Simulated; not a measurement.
# FGa3, r2SCAN: a self-consistent calculation at fixed positions

Program: an electronic-structure code (development build), plane waves with its own PAW datasets. The cell is a known structure type with other elements put in, at an estimated volume. It was generated, and needn't be a real material.

## Input

Lengths are in Å, energies in eV and positions fractional. Keys for the starting density, mixing and convergence are left out.

```yaml
crystal:
  lattice:
    - [3.991842, 0.0, 0.0]
    - [0.0, 3.991842, 0.0]
    - [0.0, 0.0, 3.991842]
  atoms:
    - { symbol: F, position: [0.0, 0.0, 0.0] }
    - { symbol: Ga, position: [0.0, 0.5, 0.5] }
    - { symbol: Ga, position: [0.5, 0.0, 0.5] }
    - { symbol: Ga, position: [0.5, 0.5, 0.0] }
kpoints:
  mp_grid: { grid: [5, 5, 5], shift: [0.5, 0.5, 0.5] }
magnetization:
  spin_polarized: false
scf:
  occupations: { method: gaussian, width: 0.0729 }
  lower_state_search: "off"
hamiltonian:
  pseudopotentials: { kind: paw }
  xc: r2scan
basis:
  ecutwfc: 500
```

## Result

- Free energy: -12179.3019 eV per cell, -3044.8255 eV per atom (its zero depends on the PAW datasets)
- Energy extrapolated to zero smearing: -12179.2982 eV per cell
- Valence electrons: 46
- k-points at the start of the run: 10
- Spin: not polarised

Electrons near each atom are the smooth valence density's integral over a sphere (radii in Å: F 0.96, Ga 1.40). The spheres may overlap, only waves up to 11 Å⁻¹ are summed, and the values aren't ionic charges.

| Atom | Electrons |
|---|---|
| F 1 | 6.66 |
| Ga 2 | 11.76 |
| Ga 3 | 11.76 |
| Ga 4 | 11.76 |

Long-wave Fourier components of the smooth valence density, as its integral over the cell times exp(-iG·r), in electrons:

| h k l | d, Å | Re | Im |
|---|---|---|---|
| 0 0 1 | 3.992 | -4.23 | 0.00 |
| 0 1 0 | 3.992 | -4.23 | 0.00 |
| 1 0 0 | 3.992 | -4.23 | 0.00 |
| 0 1 1 | 2.823 | -3.31 | 0.00 |
| 0 1 -1 | 2.823 | -3.31 | 0.00 |
| 1 0 1 | 2.823 | -3.31 | 0.00 |
| 1 0 -1 | 2.823 | -3.31 | 0.00 |
| 1 1 0 | 2.823 | -3.31 | 0.00 |
| 1 -1 0 | 2.823 | -3.31 | 0.00 |
| 1 1 1 | 2.305 | 27.7 | 0.00 |
| 1 1 -1 | 2.305 | 27.7 | 0.00 |
| 1 -1 1 | 2.305 | 27.7 | 0.00 |
| 1 -1 -1 | 2.305 | 27.7 | 0.00 |
| 0 0 2 | 1.996 | 24.7 | 0.00 |

This state isn't known to be the ground state.
